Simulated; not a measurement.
# Os2Te6, PBE: a self-consistent calculation at fixed positions

Program: an electronic-structure code (development build), plane waves with its own PAW datasets. The cell is a known structure type with other elements put in, then strained and with its atoms displaced. It was generated, and needn't be a real material.

## Input

Lengths are in Å, energies in eV and positions fractional. Keys for the starting density, mixing and convergence are left out.

```yaml
crystal:
  lattice:
    - [3.232047, 5.199852, -0.01134]
    - [3.207675, -5.184616, 0.017119]
    - [4.361174, 0.02782, -6.352034]
  atoms:
    - { symbol: Os, position: [0.12883, 0.869339, 0.977596] }
    - { symbol: Os, position: [0.872156, 0.154696, 0.993932] }
    - { symbol: Te, position: [0.714423, 0.38172, 0.743974] }
    - { symbol: Te, position: [0.67115, 0.381927, 0.206469] }
    - { symbol: Te, position: [0.395809, 0.695189, 0.214395] }
    - { symbol: Te, position: [0.296359, 0.6284, 0.804519] }
    - { symbol: Te, position: [0.02818, 0.016796, 0.714418] }
    - { symbol: Te, position: [0.006852, 0.001214, 0.295446] }
kpoints:
  mp_grid: { grid: [4, 4, 3], shift: [0.0, 0.0, 0.0] }
magnetization:
  spin_polarized: false
scf:
  occupations: { method: fermi_dirac }
  lower_state_search: "off"
hamiltonian:
  pseudopotentials: { kind: paw }
  xc: pbe
basis:
  ecutwfc: 420
```

## Result

- Free energy: -64646.0851 eV per cell, -8080.7606 eV per atom (its zero depends on the PAW datasets)
- Energy extrapolated to zero smearing: -64645.9909 eV per cell
- Valence electrons: 128
- k-points at the start of the run: 26
- Spin: not polarised

Electrons near each atom are the smooth valence density's integral over a sphere (radii in Å: Os 1.40, Te 1.40). The spheres may overlap, only waves up to 11 Å⁻¹ are summed, and the values aren't ionic charges.

| Atom | Electrons |
|---|---|
| Os 1 | 15.11 |
| Os 2 | 15.19 |
| Te 3 | 14.03 |
| Te 4 | 14.13 |
| Te 5 | 14.11 |
| Te 6 | 14.28 |
| Te 7 | 14.31 |
| Te 8 | 14.04 |

Long-wave Fourier components of the smooth valence density, as its integral over the cell times exp(-iG·r), in electrons:

| h k l | d, Å | Re | Im |
|---|---|---|---|
| 0 0 1 | 6.356 | 31.8 | 2.76 |
| 1 0 1 | 5.286 | 11.5 | 8.60 |
| 0 1 1 | 5.258 | 7.23 | -0.07 |
| 1 -1 0 | 5.192 | 2.52 | -1.85 |
| 1 0 0 | 4.731 | 20.0 | 0.87 |
| 0 1 0 | 4.728 | 9.22 | 1.30 |
| 1 -1 1 | 4.032 | -9.90 | -1.66 |
| 1 -1 -1 | 4.010 | -14.1 | 8.32 |
| 1 0 2 | 3.618 | 23.2 | 6.22 |
| 0 1 2 | 3.601 | 11.2 | 3.39 |
| 0 0 2 | 3.178 | -32.8 | 0.67 |
| 1 1 1 | 3.170 | 16.4 | -0.18 |
| 0 1 -1 | 3.119 | -0.55 | 4.28 |
| 1 0 -1 | 3.115 | 0.73 | -10.2 |

This state isn't known to be the ground state.
